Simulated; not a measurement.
# F6KTl2Mo, r2SCAN: a self-consistent calculation at fixed positions

Program: an electronic-structure code (development build), plane waves with its own PAW datasets. The cell is disordered. It was generated, and needn't be a real material.

## Input

Lengths are in Å, energies in eV and positions fractional. Keys for the starting density, mixing and convergence are left out.

```yaml
crystal:
  lattice:
    - [4.888491, 0.481825, 0.396803]
    - [0.129977, 5.950731, -0.586822]
    - [0.069729, -1.169981, 6.394059]
  atoms:
    - { symbol: F, position: [0.512235, 0.89534, 0.991182] }
    - { symbol: F, position: [0.138628, 0.78178, 0.351427] }
    - { symbol: F, position: [0.084126, 0.921414, 0.697354] }
    - { symbol: F, position: [0.609001, 0.168071, 0.177117] }
    - { symbol: F, position: [0.180073, 0.156946, 0.922416] }
    - { symbol: F, position: [0.176783, 0.321088, 0.683309] }
    - { symbol: K, position: [0.630557, 0.692681, 0.532094] }
    - { symbol: Tl, position: [0.60842, 0.318347, 0.857552] }
    - { symbol: Tl, position: [0.079848, 0.179033, 0.30521] }
    - { symbol: Mo, position: [0.006864, 0.700298, 0.974681] }
kpoints:
  mp_grid: { grid: [4, 3, 3], shift: [0.0, 0.5, 0.0] }
magnetization:
  spin_polarized: false
scf:
  occupations: { method: fermi_dirac }
  lower_state_search: "off"
hamiltonian:
  pseudopotentials: { kind: paw }
  xc: r2scan
basis:
  ecutwfc: 500
```

## Result

- Free energy: -34278.0285 eV per cell, -3427.8028 eV per atom (its zero depends on the PAW datasets)
- Energy extrapolated to zero smearing: -34277.8910 eV per cell
- Valence electrons: 91
- k-points at the start of the run: 19
- Spin: not polarised

Electrons near each atom are the smooth valence density's integral over a sphere (radii in Å: F 0.96, K 1.40, Tl 1.40, Mo 1.40). The spheres may overlap, only waves up to 11 Å⁻¹ are summed, and the values aren't ionic charges.

| Atom | Electrons |
|---|---|
| F 1 | 6.63 |
| F 2 | 6.64 |
| F 3 | 6.61 |
| F 4 | 6.68 |
| F 5 | 6.66 |
| F 6 | 6.65 |
| K 7 | 7.81 |
| Tl 8 | 11.12 |
| Tl 9 | 11.15 |
| Mo 10 | 11.85 |

Long-wave Fourier components of the smooth valence density, as its integral over the cell times exp(-iG·r), in electrons:

| h k l | d, Å | Re | Im |
|---|---|---|---|
| 0 0 1 | 6.213 | 14.0 | 6.14 |
| 0 1 0 | 5.696 | 10.5 | -5.07 |
| 0 1 -1 | 4.965 | 2.91 | 2.83 |
| 1 0 0 | 4.869 | 10.9 | -9.26 |
| 1 0 1 | 4.050 | -3.49 | 1.04 |
| 1 1 0 | 3.979 | 0.29 | -1.30 |
| 0 1 1 | 3.704 | 4.21 | -10.6 |
| 1 0 -1 | 3.647 | -6.01 | 5.24 |
| 1 1 -1 | 3.535 | -4.80 | 12.9 |
| 1 -1 0 | 3.474 | 5.66 | -12.9 |
| 1 -1 1 | 3.421 | -7.11 | -2.00 |
| 1 1 1 | 3.193 | -4.72 | 8.66 |
| 0 1 -2 | 3.129 | -6.21 | 21.9 |
| 0 0 2 | 3.107 | 0.57 | 10.7 |

This state isn't known to be the ground state.
